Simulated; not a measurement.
# Sm2As4Cu2, a composed functional: a self-consistent calculation at fixed positions

Program: an electronic-structure code (development build), plane waves with its own PAW datasets. The cell is a known structure type with other elements put in, at an estimated volume. It was generated, and needn't be a real material.

## Input

Lengths are in Å, energies in eV and positions fractional. Keys for the starting density, mixing and convergence are left out.

```yaml
crystal:
  lattice:
    - [3.90667963, 0.0, 0.0]
    - [0.0, 3.90667963, 0.0]
    - [0.0, 0.0, 9.92847233]
  atoms:
    - { symbol: Sm, position: [0.25, 0.25, 0.23757] }
    - { symbol: Sm, position: [0.75, 0.75, 0.76243] }
    - { symbol: As, position: [0.75, 0.25, 0.0] }
    - { symbol: As, position: [0.25, 0.75, 0.0] }
    - { symbol: As, position: [0.75, 0.75, 0.33914] }
    - { symbol: As, position: [0.25, 0.25, 0.66086] }
    - { symbol: Cu, position: [0.75, 0.25, 0.5] }
    - { symbol: Cu, position: [0.25, 0.75, 0.5] }
kpoints:
  mp_grid: { grid: [5, 5, 2], shift: [0.0, 0.0, 0.0] }
magnetization:
  spin_polarized: false
scf:
  occupations: { method: fermi_dirac }
  lower_state_search: "off"
hamiltonian:
  pseudopotentials: { kind: paw }
  xc: { exchange: pbe, correlation: pbe }
basis:
  ecutwfc: 420
```

## Result

- Free energy: -49161.5996 eV per cell, -6145.2000 eV per atom (its zero depends on the PAW datasets)
- Energy extrapolated to zero smearing: -49160.8565 eV per cell
- Valence electrons: 130
- k-points at the start of the run: 12
- Spin: not polarised

Electrons near each atom are the smooth valence density's integral over a sphere (radii in Å: Sm 1.40, As 1.40, Cu 1.40). The spheres may overlap, only waves up to 11 Å⁻¹ are summed, and the values aren't ionic charges.

| Atom | Electrons |
|---|---|
| Sm 1 | 13.76 |
| Sm 2 | 13.76 |
| As 3 | 14.01 |
| As 4 | 14.01 |
| As 5 | 14.32 |
| As 6 | 14.32 |
| Cu 7 | 18.67 |
| Cu 8 | 18.67 |

Long-wave Fourier components of the smooth valence density, as its integral over the cell times exp(-iG·r), in electrons:

| h k l | d, Å | Re | Im |
|---|---|---|---|
| 0 0 1 | 9.928 | -21.1 | 0.00 |
| 0 0 2 | 4.964 | 24.0 | 0.00 |
| 0 1 1 | 3.635 | -1.24 | 0.00 |
| 0 1 -1 | 3.635 | 1.24 | 0.00 |
| 1 0 1 | 3.635 | -1.24 | 0.00 |
| 1 0 -1 | 3.635 | 1.24 | 0.00 |
| 0 0 3 | 3.309 | 7.77 | 0.00 |
| 0 1 2 | 3.070 | -21.2 | 0.00 |
| 0 1 -2 | 3.070 | 21.2 | 0.00 |
| 1 0 2 | 3.070 | -21.2 | 0.00 |
| 1 0 -2 | 3.070 | 21.2 | 0.00 |
| 1 1 0 | 2.762 | 12.2 | 0.00 |
| 1 -1 0 | 2.762 | -12.2 | 0.00 |
| 1 1 1 | 2.661 | -0.35 | 0.00 |

This state isn't known to be the ground state.
